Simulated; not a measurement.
# Mn2, HSE06: a self-consistent calculation at fixed positions

Program: an electronic-structure code (development build), plane waves with its own PAW datasets. The cell is a known structure type with other elements put in, then strained and with its atoms displaced. It was generated, and needn't be a real material.

## Input

Lengths are in Å, energies in eV and positions fractional. Keys for the starting density, mixing and convergence are left out.

```yaml
crystal:
  lattice:
    - [2.722489, -0.019907, 0.032446]
    - [-1.378485, 2.312394, -0.018428]
    - [0.050808, -0.003987, 4.251536]
  atoms:
    - { symbol: Mn, position: [0.394422, 0.716255, 0.242912], spin: 4.5 }
    - { symbol: Mn, position: [0.686632, 0.329376, 0.764834], spin: 4.5 }
kpoints:
  mp_grid: { grid: [8, 8, 4], shift: [0, 0, 0] }
magnetization:
  spin_polarized: true
scf:
  occupations: { method: fermi_dirac }
hamiltonian:
  pseudopotentials: { kind: paw }
  xc: hse06
basis:
  ecutwfc: 420
```

## Result

- Free energy: -7795.0810 eV per cell, -3897.5405 eV per atom (its zero depends on the PAW datasets)
- Energy extrapolated to zero smearing: -7795.0684 eV per cell
- Valence electrons: 30
- k-points at the start of the run: 132
- Spin: collinear
- Total spin moment of the cell: about 0.0 μB

Electrons near each atom are the smooth valence density's integral over a sphere (radii in Å: Mn 1.40). The spheres may overlap, only waves up to 11 Å⁻¹ are summed, and the values aren't ionic charges. The spin moments are the program's own, from other spheres that don't overlap.

| Atom | Electrons | Spin moment, μB |
|---|---|---|
| Mn 1 | 14.59 | 3.76 |
| Mn 2 | 14.59 | -3.76 |

Long-wave Fourier components of the smooth valence density, as its integral over the cell times exp(-iG·r), in electrons:

| h k l | d, Å | Re | Im |
|---|---|---|---|
| 0 0 1 | 4.251 | 1.70 | -0.04 |
| 1 -1 0 | 2.358 | -9.28 | 1.04 |
| 1 0 0 | 2.328 | -10.2 | 2.65 |
| 0 1 0 | 2.302 | -5.93 | 0.85 |
| 0 0 2 | 2.125 | -15.6 | 0.76 |
| 1 -1 1 | 2.081 | 12.4 | -1.69 |
| 1 0 1 | 2.059 | -12.3 | 3.54 |
| 1 -1 -1 | 2.044 | -13.4 | 1.17 |
| 0 1 -1 | 2.026 | -14.4 | 1.72 |
| 1 0 -1 | 2.025 | 11.0 | -2.58 |
| 0 1 1 | 2.023 | 13.5 | -2.29 |
| 1 -1 2 | 1.596 | 7.34 | -1.18 |
| 1 0 2 | 1.585 | 5.41 | -1.69 |
| 0 1 -2 | 1.563 | 2.47 | -0.23 |

This state isn't known to be the ground state.
